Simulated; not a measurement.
# IAs4O6K, r2SCAN: a self-consistent calculation at fixed positions

Program: an electronic-structure code (development build), plane waves with its own PAW datasets. The cell is a slab in vacuum. It was generated, and needn't be a real material.

## Input

Lengths are in Å, energies in eV and positions fractional. Keys for the starting density, mixing and convergence are left out.

```yaml
crystal:
  lattice:
    - [9.650811, 0.0, 0.0]
    - [-0.001045, -5.395999, 0.0]
    - [0.0, 0.0, 12.790689]
  atoms:
    - { symbol: I, position: [0.036933, 0.080614, 0.061601] }
    - { symbol: As, position: [0.214972, 0.052342, 0.313293] }
    - { symbol: As, position: [0.231231, 0.611002, 0.174904] }
    - { symbol: As, position: [0.775944, 0.031069, 0.293541] }
    - { symbol: As, position: [0.797964, 0.591664, 0.177822] }
    - { symbol: O, position: [0.32043, 0.599559, 0.057909] }
    - { symbol: O, position: [0.337006, 0.860706, 0.245377] }
    - { symbol: O, position: [0.329783, 0.358631, 0.229356] }
    - { symbol: O, position: [0.66116, 0.325677, 0.242754] }
    - { symbol: O, position: [0.68847, 0.868636, 0.225813] }
    - { symbol: O, position: [0.659108, 0.558541, 0.080963] }
    - { symbol: K, position: [0.507247, 0.079392, 0.061254] }
kpoints:
  mp_grid: { grid: [2, 4, 1], shift: [0.0, 0.5, 0.0] }
magnetization:
  spin_polarized: false
scf:
  occupations: { method: fermi_dirac, width: 0.1018 }
  lower_state_search: "off"
hamiltonian:
  pseudopotentials: { kind: paw }
  xc: r2scan
basis:
  ecutwfc: 500
```

## Result

- Free energy: -31930.4613 eV per cell, -2660.8718 eV per atom (its zero depends on the PAW datasets)
- Energy extrapolated to zero smearing: -31930.4106 eV per cell
- Valence electrons: 122
- k-points at the start of the run: 4
- Spin: not polarised

Electrons near each atom are the smooth valence density's integral over a sphere (radii in Å: I 1.40, As 1.40, O 0.95, K 1.40). The spheres may overlap, only waves up to 11 Å⁻¹ are summed, and the values aren't ionic charges.

| Atom | Electrons |
|---|---|
| I 1 | 14.99 |
| As 2 | 13.95 |
| As 3 | 15.06 |
| As 4 | 15.36 |
| As 5 | 14.25 |
| O 6 | 5.62 |
| O 7 | 5.69 |
| O 8 | 5.57 |
| O 9 | 5.48 |
| O 10 | 6.06 |
| O 11 | 5.53 |
| K 12 | 7.77 |

Long-wave Fourier components of the smooth valence density, as the integral over the cell of the density times exp(-iG·r), in electrons:

| h k l | d, Å | Re | Im |
|---|---|---|---|
| 0 0 1 | 12.791 | 39.8 | -91.4 |
| 1 0 0 | 9.651 | 1.60 | -3.93 |
| 1 0 1 | 7.704 | 1.29 | -1.56 |
| 1 0 -1 | 7.704 | 1.74 | -3.15 |
| 0 0 2 | 6.395 | -35.5 | -33.4 |
| 0 1 0 | 5.396 | 13.9 | 2.61 |
| 1 0 2 | 5.331 | 5.43 | -5.49 |
| 1 0 -2 | 5.331 | 4.11 | -5.62 |
| 0 1 1 | 4.972 | -4.19 | -4.20 |
| 0 1 -1 | 4.972 | -13.2 | 13.0 |
| 2 0 0 | 4.825 | -43.1 | -3.96 |
| 1 -1 0 | 4.710 | 10.3 | 1.58 |
| 1 1 0 | 4.709 | 10.6 | -4.27 |
| 2 0 1 | 4.515 | 8.27 | 42.9 |

This state isn't known to be the ground state.
